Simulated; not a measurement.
# NCd, r2SCAN: a self-consistent calculation at fixed positions

Program: an electronic-structure code (development build), plane waves with its own PAW datasets. The system is an isolated atom, molecule or cluster in a periodic box.

## Input

Lengths are in Å, energies in eV and positions fractional. Keys for the starting density, mixing and convergence are left out.

```yaml
crystal:
  lattice:
    - [10.79568, 0.0, 0.0]
    - [0.0, 10.79568, 0.0]
    - [0.0, 0.0, 10.79568]
  atoms:
    - { symbol: "N", position: [0.5, 0.5, 0.403384748], spin: 1.0 }
    - { symbol: Cd, position: [0.5, 0.5, 0.596615252], spin: 1.0 }
kpoints:
  mp_grid: { grid: [1, 1, 1], shift: [0.0, 0.0, 0.0] }
magnetization:
  spin_polarized: true
scf:
  occupations: { method: gaussian, width: 0.1127 }
hamiltonian:
  pseudopotentials: { kind: paw }
  xc: r2scan
basis:
  ecutwfc: 500
total_charge: 1
```

## Result

- Free energy: -8641.3797 eV per cell, -4320.6898 eV per atom (its zero depends on the PAW datasets)
- Energy extrapolated to zero smearing: -8641.3797 eV per cell
- Valence electrons: 24
- k-points at the start of the run: 1
- Spin: collinear
- Total spin moment of the cell: about 2.0 μB

Electrons near each atom are the smooth valence density's integral over a sphere (radii in Å: N 1.02, Cd 1.40). The spheres may overlap, only waves up to 11 Å⁻¹ are summed, and the values aren't ionic charges. The spin moments are the program's own, from other spheres that don't overlap.

| Atom | Electrons | Spin moment, μB |
|---|---|---|
| N 1 | 4.17 | 1.82 |
| Cd 2 | 18.49 | -0.01 |

Long-wave Fourier components of the smooth valence density, as its integral over the cell times exp(-iG·r), in electrons:

| h k l | d, Å | Re | Im |
|---|---|---|---|
| 0 0 1 | 10.796 | -19.2 | 7.72 |
| 0 1 0 | 10.796 | -23.3 | 0.00 |
| 1 0 0 | 10.796 | -23.3 | 0.00 |
| 0 1 1 | 7.634 | 18.6 | -7.53 |
| 0 1 -1 | 7.634 | 18.6 | 7.53 |
| 1 0 1 | 7.634 | 18.6 | -7.53 |
| 1 0 -1 | 7.634 | 18.6 | 7.53 |
| 1 1 0 | 7.634 | 22.6 | 0.00 |
| 1 -1 0 | 7.634 | 22.6 | 0.00 |
| 1 1 1 | 6.233 | -18.1 | 7.35 |
| 1 1 -1 | 6.233 | -18.1 | -7.35 |
| 1 -1 1 | 6.233 | -18.1 | 7.35 |
| 1 -1 -1 | 6.233 | -18.1 | -7.35 |
| 0 0 2 | 5.398 | 7.61 | -11.8 |

This state isn't known to be the ground state.
